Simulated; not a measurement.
# NaF, r2SCAN0: a self-consistent calculation at fixed positions

Program: an electronic-structure code (development build), plane waves with its own PAW datasets. The cell is a known structure type with other elements put in, then strained and with its atoms displaced. It was generated, and needn't be a real material.

## Input

Lengths are in Å, energies in eV and positions fractional. Keys for the starting density, mixing and convergence are left out.

```yaml
crystal:
  lattice:
    - [-0.05056, 2.605682, 2.833897]
    - [2.619733, 0.011471, 2.771867]
    - [2.481146, 2.405063, 0.150058]
  atoms:
    - { symbol: Na, position: [0.90182, 0.972105, 0.112997] }
    - { symbol: F, position: [0.47343, 0.517675, 0.47555] }
kpoints:
  mp_grid: { grid: [4, 4, 4], shift: [0, 0, 0] }
magnetization:
  spin_polarized: false
scf:
  occupations: { method: fermi_dirac }
hamiltonian:
  pseudopotentials: { kind: paw }
  xc: r2scan0
basis:
  ecutwfc: 500
```

## Result

The hybrid ran on the mesh above. Its free energy and density were then corrected to a 6×6×6 mesh, by adding the change that an r2SCAN run showed between the two meshes.

- Free energy: -2300.2161 eV per cell, -1150.1080 eV per atom (its zero depends on the PAW datasets)
- Valence electrons: 16
- k-points at the start of the run: 36
- Spin: not polarised

Electrons near each atom are the smooth valence density's integral over a sphere (radii in Å: Na 1.40, F 0.96). The spheres may overlap, only waves up to 11 Å⁻¹ are summed, and the values aren't ionic charges.

| Atom | Electrons |
|---|---|
| Na 1 | 8.18 |
| F 2 | 6.72 |

Long-wave Fourier components of the smooth valence density, as its integral over the cell times exp(-iG·r), in electrons:

| h k l | d, Å | Re | Im |
|---|---|---|---|
| 1 0 0 | 3.121 | -0.15 | 2.97 |
| 1 1 1 | 3.026 | 1.15 | -0.63 |
| 0 1 0 | 3.022 | 0.98 | 1.80 |
| 0 0 1 | 2.807 | -0.39 | -5.08 |
| 1 1 0 | 2.720 | 9.79 | 4.86 |
| 0 1 1 | 2.569 | 10.4 | -2.97 |
| 1 0 1 | 2.488 | 10.8 | 0.98 |
| 2 1 1 | 1.917 | 7.48 | 4.73 |
| 1 2 1 | 1.904 | 8.71 | 1.68 |
| 1 -1 0 | 1.860 | 8.06 | 3.16 |
| 1 0 -1 | 1.833 | 4.78 | 4.89 |
| 0 1 -1 | 1.764 | 6.32 | 2.84 |
| 1 1 2 | 1.723 | 6.86 | -1.60 |
| 2 2 1 | 1.662 | -0.07 | 2.67 |

This state isn't known to be the ground state.
